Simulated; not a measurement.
# Ho2O2Br2, a composed functional: a self-consistent calculation at fixed positions

Program: an electronic-structure code (development build), plane waves with its own PAW datasets. The cell is a known structure type with other elements put in, at an estimated volume. It was generated, and needn't be a real material.

## Input

Lengths are in Å, energies in eV and positions fractional. Keys for the starting density, mixing and convergence are left out.

```yaml
crystal:
  lattice:
    - [3.811739, 0.0, 0.0]
    - [0.0, 3.811739, 0.0]
    - [0.0, 0.0, 7.7857]
  atoms:
    - { symbol: Ho, position: [0.0, 0.5, 0.145], spin: 4.0 }
    - { symbol: Ho, position: [0.5, 0.0, 0.855], spin: 4.0 }
    - { symbol: O, position: [0.0, 0.0, 0.0], spin: 0.0 }
    - { symbol: O, position: [0.5, 0.5, 0.0], spin: 0.0 }
    - { symbol: Br, position: [0.0, 0.5, 0.66], spin: 0.0 }
    - { symbol: Br, position: [0.5, 0.0, 0.34], spin: 0.0 }
kpoints:
  mp_grid: { grid: [5, 5, 3], shift: [0, 0, 0] }
magnetization:
  spin_polarized: true
scf:
  occupations: { method: methfessel_paxton, width: 0.0144 }
hamiltonian:
  pseudopotentials: { kind: paw }
  xc: { exchange: pbesol, correlation: pbesol, exx: { coeff: 0.151 } }
basis:
  ecutwfc: 420
```

## Result

- Free energy: -29079.2842 eV per cell, -4846.5474 eV per atom (its zero depends on the PAW datasets)
- Energy extrapolated to zero smearing: -29079.2842 eV per cell
- Valence electrons: 68
- k-points at the start of the run: 12
- Spin: collinear
- Total spin moment of the cell: about 8.0 μB

Electrons near each atom are the smooth valence density's integral over a sphere (radii in Å: Ho 1.40, O 0.95, Br 1.40). The spheres may overlap, only waves up to 11 Å⁻¹ are summed, and the values aren't ionic charges. The spin moments are the program's own, from other spheres that don't overlap.

| Atom | Electrons | Spin moment, μB |
|---|---|---|
| Ho 1 | 18.94 | 3.92 |
| Ho 2 | 18.94 | 3.92 |
| O 3 | 5.80 | 0.01 |
| O 4 | 5.80 | 0.01 |
| Br 5 | 6.14 | 0.00 |
| Br 6 | 6.14 | 0.00 |

Long-wave Fourier components of the smooth valence density, as its integral over the cell times exp(-iG·r), in electrons:

| h k l | d, Å | Re | Im |
|---|---|---|---|
| 0 0 1 | 7.786 | 28.6 | 0.00 |
| 0 0 2 | 3.893 | -0.83 | 0.00 |
| 0 1 1 | 3.424 | 0.00 | 16.9 |
| 0 1 -1 | 3.424 | 0.00 | -16.9 |
| 1 0 1 | 3.424 | 0.00 | -16.9 |
| 1 0 -1 | 3.424 | 0.00 | 16.9 |
| 0 1 2 | 2.724 | 0.00 | 28.5 |
| 0 1 -2 | 2.724 | 0.00 | -28.5 |
| 1 0 2 | 2.724 | 0.00 | -28.5 |
| 1 0 -2 | 2.724 | 0.00 | 28.5 |
| 1 1 0 | 2.695 | -20.8 | 0.00 |
| 1 -1 0 | 2.695 | -20.8 | 0.00 |
| 0 0 3 | 2.595 | -9.98 | 0.00 |
| 1 1 1 | 2.547 | -4.36 | 0.00 |

This state isn't known to be the ground state. An open f shell has many self-consistent states, and a run often ends in a higher one.
